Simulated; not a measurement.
# Be4Cu4, PBE: a self-consistent calculation at fixed positions

Program: an electronic-structure code (development build), plane waves with its own PAW datasets. The cell is a crystal's, with a point defect. It was generated, and needn't be a real material.

## Input

Lengths are in Å, energies in eV and positions fractional. Keys for the starting density, mixing and convergence are left out.

```yaml
crystal:
  lattice:
    - [5.420571, 2.484716, -0.133069]
    - [-0.095896, 5.161224, -0.14085]
    - [-0.031322, -0.070425, 2.688489]
  atoms:
    - { symbol: Be, position: [0.988369, 0.012997, 0.985548] }
    - { symbol: Cu, position: [0.985765, 0.509511, 0.007396] }
    - { symbol: Be, position: [0.48722, 0.258173, 0.059405] }
    - { symbol: Be, position: [0.490289, 0.751441, 0.013292] }
    - { symbol: Cu, position: [0.22557, 0.138774, 0.505102] }
    - { symbol: Be, position: [0.233566, 0.632588, 0.469812] }
    - { symbol: Cu, position: [0.73134, 0.367506, 0.487502] }
    - { symbol: Cu, position: [0.751307, 0.858736, 0.491879] }
kpoints:
  mp_grid: { grid: [4, 4, 7], shift: [0.5, 0.0, 0.5] }
magnetization:
  spin_polarized: false
scf:
  occupations: { method: fermi_dirac }
  lower_state_search: "off"
hamiltonian:
  pseudopotentials: { kind: paw }
  xc: pbe
basis:
  ecutwfc: 420
```

## Result

- Free energy: -26871.0144 eV per cell, -3358.8768 eV per atom (its zero depends on the PAW datasets)
- Energy extrapolated to zero smearing: -26870.9797 eV per cell
- Valence electrons: 84
- k-points at the start of the run: 56
- Spin: not polarised

Electrons near each atom are the smooth valence density's integral over a sphere (radii in Å: Be 1.31, Cu 1.40). The spheres may overlap, only waves up to 11 Å⁻¹ are summed, and the values aren't ionic charges.

| Atom | Electrons |
|---|---|
| Be 1 | 2.30 |
| Cu 2 | 19.37 |
| Be 3 | 2.27 |
| Be 4 | 2.16 |
| Cu 5 | 19.10 |
| Be 6 | 2.17 |
| Cu 7 | 19.20 |
| Cu 8 | 19.21 |

Long-wave Fourier components of the smooth valence density, as the integral over the cell of the density times exp(-iG·r), in electrons:

| h k l | d, Å | Re | Im |
|---|---|---|---|
| 1 0 0 | 5.465 | 16.8 | 17.5 |
| 0 1 0 | 4.729 | -6.35 | -10.5 |
| 1 1 0 | 4.596 | -25.1 | -11.3 |
| 1 -1 0 | 3.028 | 0.03 | -11.2 |
| 2 1 0 | 2.924 | -27.8 | 7.29 |
| 2 0 0 | 2.732 | -26.1 | -4.65 |
| 0 0 1 | 2.685 | -26.7 | -2.29 |
| 1 2 0 | 2.577 | -25.6 | -5.68 |
| 1 0 -1 | 2.434 | 10.0 | -11.4 |
| 1 0 1 | 2.387 | 14.0 | -11.7 |
| 1 1 -1 | 2.380 | -5.06 | 8.34 |
| 0 1 -1 | 2.375 | -20.2 | 8.70 |
| 0 2 0 | 2.365 | 6.42 | 10.9 |
| 2 2 0 | 2.298 | 17.0 | -10.8 |

This state isn't known to be the ground state.
